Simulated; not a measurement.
# GaTb, PBE: a self-consistent calculation at fixed positions

Program: an electronic-structure code (development build), plane waves with its own PAW datasets. The cell is a known structure type with other elements put in, then strained and with its atoms displaced. It was generated, and needn't be a real material.

## Input

Lengths are in Å, energies in eV and positions fractional. Keys for the starting density, mixing and convergence are left out.

```yaml
crystal:
  lattice:
    - [3.561637, -0.050318, 0.051107]
    - [-0.050318, 3.593849, 0.001969]
    - [0.051107, 0.001969, 3.60618]
  atoms:
    - { symbol: Ga, position: [0.048244, 0.958405, 0.924971] }
    - { symbol: Tb, position: [0.53265, 0.53704, 0.510663] }
kpoints:
  mp_grid: { grid: [5, 5, 5], shift: [0.0, 0.5, 0.0] }
magnetization:
  spin_polarized: true
scf:
  occupations: { method: fermi_dirac, width: 0.0815 }
hamiltonian:
  pseudopotentials: { kind: paw }
  xc: pbe
basis:
  ecutwfc: 420
```

## Result

- Free energy: -13727.6283 eV per cell, -6863.8141 eV per atom (its zero depends on the PAW datasets)
- Energy extrapolated to zero smearing: -13727.5691 eV per cell
- Valence electrons: 32
- k-points at the start of the run: 63
- Spin: collinear
- Total spin moment of the cell: about 5.9 μB

Electrons near each atom are the smooth valence density's integral over a sphere (radii in Å: Ga 1.40, Tb 1.40). The spheres may overlap, only waves up to 11 Å⁻¹ are summed, and the values aren't ionic charges. The spin moments are the program's own, from other spheres that don't overlap.

| Atom | Electrons | Spin moment, μB |
|---|---|---|
| Ga 1 | 12.04 | -0.04 |
| Tb 2 | 16.81 | 5.84 |

Long-wave Fourier components of the smooth valence density, as its integral over the cell times exp(-iG·r), in electrons:

| h k l | d, Å | Re | Im |
|---|---|---|---|
| 0 0 1 | 3.605 | -4.15 | 5.47 |
| 0 1 0 | 3.593 | -3.05 | 5.64 |
| 1 0 0 | 3.559 | -3.21 | -0.34 |
| 1 0 1 | 2.570 | 17.8 | -1.31 |
| 1 -1 0 | 2.565 | 17.0 | -4.16 |
| 0 1 1 | 2.547 | 15.6 | 2.56 |
| 0 1 -1 | 2.543 | 17.9 | -3.36 |
| 1 0 -1 | 2.498 | 15.5 | -7.02 |
| 1 1 0 | 2.494 | 16.9 | -4.48 |
| 1 -1 1 | 2.109 | -1.12 | -0.34 |
| 1 1 1 | 2.071 | -0.68 | 6.84 |
| 1 -1 -1 | 2.071 | -4.47 | -6.81 |
| 1 1 -1 | 2.031 | -1.29 | -0.56 |
| 0 0 2 | 1.802 | 10.2 | 4.26 |

This state isn't known to be the ground state. An open f shell has many self-consistent states, and a run often ends in a higher one.
